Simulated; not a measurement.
# Ni8Dy6, PBE +U: a self-consistent calculation at fixed positions

Program: an electronic-structure code (development build), plane waves with its own PAW datasets. The cell is a known structure type with other elements put in, at an estimated volume. It was generated, and needn't be a real material.

## Input

Lengths are in Å, energies in eV and positions fractional. Keys for the starting density, mixing and convergence are left out.

```yaml
crystal:
  lattice:
    - [6.439022, 3.717573, 1.938959]
    - [-6.439022, 3.717573, 1.938959]
    - [0.0, -7.435145, 1.938959]
  atoms:
    - { symbol: Ni, position: [0.0, 0.0, 0.0] }
    - { symbol: Dy, position: [0.714, 0.429, 0.857] }
    - { symbol: Dy, position: [0.857, 0.714, 0.429] }
    - { symbol: Dy, position: [0.429, 0.857, 0.714] }
    - { symbol: Dy, position: [0.286, 0.571, 0.143] }
    - { symbol: Dy, position: [0.143, 0.286, 0.571] }
    - { symbol: Dy, position: [0.571, 0.143, 0.286] }
    - { symbol: Ni, position: [0.5, 0.5, 0.5] }
    - { symbol: Ni, position: [0.357, 0.215, 0.929] }
    - { symbol: Ni, position: [0.929, 0.357, 0.215] }
    - { symbol: Ni, position: [0.215, 0.929, 0.357] }
    - { symbol: Ni, position: [0.643, 0.785, 0.071] }
    - { symbol: Ni, position: [0.071, 0.643, 0.785] }
    - { symbol: Ni, position: [0.785, 0.071, 0.643] }
kpoints:
  mp_grid: { grid: [4, 4, 4], shift: [0.0, 0.0, 0.0] }
magnetization:
  spin_polarized: false
scf:
  occupations: { method: fermi_dirac }
hamiltonian:
  pseudopotentials: { kind: paw }
  xc: pbe
  hubbard:
    projectors: all-electron-ortho-atomic
    sites:
      - { species: Dy, l: f, u_eff: 5.76 }
      - { species: Ni, l: d, u_eff: 1.15 }
basis:
  ecutwfc: 420
```

## Result

- Free energy: -110313.0920 eV per cell, -7879.5066 eV per atom (its zero depends on the PAW datasets)
- Energy extrapolated to zero smearing: -110312.8322 eV per cell
- Valence electrons: 264
- k-points at the start of the run: 14
- Spin: not polarised

Electrons near each atom are the smooth valence density's integral over a sphere (radii in Å: Ni 1.38, Dy 1.40). The spheres may overlap, only waves up to 11 Å⁻¹ are summed, and the values aren't ionic charges.

| Atom | Electrons |
|---|---|
| Ni 1 | 17.07 |
| Dy 2 | 17.99 |
| Dy 3 | 17.99 |
| Dy 4 | 17.99 |
| Dy 5 | 17.99 |
| Dy 6 | 17.99 |
| Dy 7 | 17.99 |
| Ni 8 | 17.32 |
| Ni 9 | 17.39 |
| Ni 10 | 17.39 |
| Ni 11 | 17.39 |
| Ni 12 | 17.39 |
| Ni 13 | 17.39 |
| Ni 14 | 17.39 |

Eigenvalues of the Hubbard occupation matrices (for one spin):

- Ni 1 3d: 0.84 0.85 0.85 0.95 0.95
- Dy 2 4f: 0.00 0.00 0.95 0.99 0.99 0.99 0.99
- Dy 3 4f: 0.00 0.00 0.95 0.99 0.99 0.99 0.99
- Dy 4 4f: 0.00 0.00 0.95 0.99 0.99 0.99 0.99
- Dy 5 4f: 0.00 0.00 0.95 0.99 0.99 0.99 0.99
- Dy 6 4f: 0.00 0.00 0.95 0.99 0.99 0.99 0.99
- Dy 7 4f: 0.00 0.00 0.95 0.99 0.99 0.99 0.99
- Ni 8 3d: 0.86 0.86 0.88 0.94 0.94
- Ni 9 3d: 0.84 0.85 0.92 0.93 0.94
- Ni 10 3d: 0.84 0.85 0.92 0.93 0.94
- Ni 11 3d: 0.84 0.85 0.92 0.93 0.94
- Ni 12 3d: 0.84 0.85 0.92 0.93 0.94
- Ni 13 3d: 0.84 0.85 0.92 0.93 0.94
- Ni 14 3d: 0.84 0.85 0.92 0.93 0.94

Long-wave Fourier components of the smooth valence density, as its integral over the cell times exp(-iG·r), in electrons:

| h k l | d, Å | Re | Im |
|---|---|---|---|
| 0 1 -1 | 6.439 | -0.56 | 0.00 |
| 1 0 -1 | 6.439 | -0.56 | 0.00 |
| 1 -1 0 | 6.439 | -0.56 | 0.00 |
| 0 0 1 | 5.157 | -0.63 | 0.00 |
| 0 1 0 | 5.157 | -0.63 | 0.00 |
| 1 0 0 | 5.157 | -0.63 | 0.00 |
| 1 1 -1 | 4.025 | 0.65 | 0.00 |
| 1 -1 1 | 4.025 | 0.65 | 0.00 |
| 1 -1 -1 | 4.025 | 0.65 | 0.00 |
| 1 1 -2 | 3.718 | -0.03 | 0.00 |
| 1 -2 1 | 3.718 | -0.03 | 0.00 |
| 2 -1 -1 | 3.718 | -0.03 | 0.00 |
| 0 1 -2 | 3.413 | 0.34 | 0.00 |
| 0 2 -1 | 3.413 | -3.69 | 0.00 |

This state isn't known to be the ground state.
